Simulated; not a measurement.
# Au8In4Bi2, r2SCAN: a self-consistent calculation at fixed positions

Program: an electronic-structure code (development build), plane waves with its own PAW datasets. The cell is a known structure type with other elements put in, at an estimated volume. It was generated, and needn't be a real material.

## Input

Lengths are in Å, energies in eV and positions fractional. Keys for the starting density, mixing and convergence are left out.

```yaml
crystal:
  lattice:
    - [-4.243379, 4.243379, 4.096947]
    - [4.243379, -4.243379, 4.096947]
    - [4.243379, 4.243379, -4.096947]
  atoms:
    - { symbol: Au, position: [0.98457, 0.48457, 0.79966] }
    - { symbol: Au, position: [0.48457, 0.68491, 0.5] }
    - { symbol: Au, position: [0.68491, 0.18491, 0.20034] }
    - { symbol: Au, position: [0.18491, 0.98457, 0.5] }
    - { symbol: Au, position: [0.51543, 0.31509, 0.5] }
    - { symbol: Au, position: [0.01543, 0.51543, 0.20034] }
    - { symbol: Au, position: [0.81509, 0.01543, 0.5] }
    - { symbol: Au, position: [0.31509, 0.81509, 0.79966] }
    - { symbol: In, position: [0.6466, 0.1466, 0.7932] }
    - { symbol: In, position: [0.1466, 0.3534, 0.5] }
    - { symbol: In, position: [0.3534, 0.8534, 0.2068] }
    - { symbol: In, position: [0.8534, 0.6466, 0.5] }
    - { symbol: Bi, position: [0.25, 0.25, 0.0] }
    - { symbol: Bi, position: [0.75, 0.75, 0.0] }
kpoints:
  mp_grid: { grid: [3, 3, 3], shift: [0.5, 0.5, 0.5] }
magnetization:
  spin_polarized: false
scf:
  occupations: { method: fermi_dirac, width: 0.0918 }
  lower_state_search: "off"
hamiltonian:
  pseudopotentials: { kind: paw }
  xc: r2scan
basis:
  ecutwfc: 500
```

## Result

- Free energy: -152578.4621 eV per cell, -10898.4616 eV per atom (its zero depends on the PAW datasets)
- Energy extrapolated to zero smearing: -152578.3998 eV per cell
- Valence electrons: 234
- k-points at the start of the run: 6
- Spin: not polarised

Electrons near each atom are the smooth valence density's integral over a sphere (radii in Å: Au 1.40, In 1.40, Bi 1.40). The spheres may overlap, only waves up to 11 Å⁻¹ are summed, and the values aren't ionic charges.

| Atom | Electrons |
|---|---|
| Au 1 | 18.00 |
| Au 2 | 18.00 |
| Au 3 | 18.00 |
| Au 4 | 18.00 |
| Au 5 | 18.00 |
| Au 6 | 18.00 |
| Au 7 | 18.00 |
| Au 8 | 18.00 |
| In 9 | 11.56 |
| In 10 | 11.56 |
| In 11 | 11.56 |
| In 12 | 11.56 |
| Bi 13 | 12.66 |
| Bi 14 | 12.66 |

Long-wave Fourier components of the smooth valence density, as its integral over the cell times exp(-iG·r), in electrons:

| h k l | d, Å | Re | Im |
|---|---|---|---|
| 0 0 1 | 6.001 | -37.5 | 0.00 |
| 1 -1 0 | 6.001 | -37.5 | 0.00 |
| 1 -1 1 | 4.243 | -25.5 | 0.00 |
| 1 -1 -1 | 4.243 | -25.5 | 0.00 |
| 1 1 -1 | 4.097 | -39.0 | 0.00 |
| 0 1 1 | 3.444 | -15.1 | 0.00 |
| 0 1 -2 | 3.444 | 15.1 | 0.00 |
| 1 0 1 | 3.444 | 15.1 | 0.00 |
| 1 0 -2 | 3.444 | -15.1 | 0.00 |
| 1 -2 0 | 3.444 | 15.1 | 0.00 |
| 1 -2 1 | 3.444 | -15.1 | 0.00 |
| 2 -1 0 | 3.444 | -15.1 | 0.00 |
| 2 -1 -1 | 3.444 | 15.1 | 0.00 |
| 0 2 -1 | 3.384 | -12.4 | 0.00 |

This state isn't known to be the ground state.
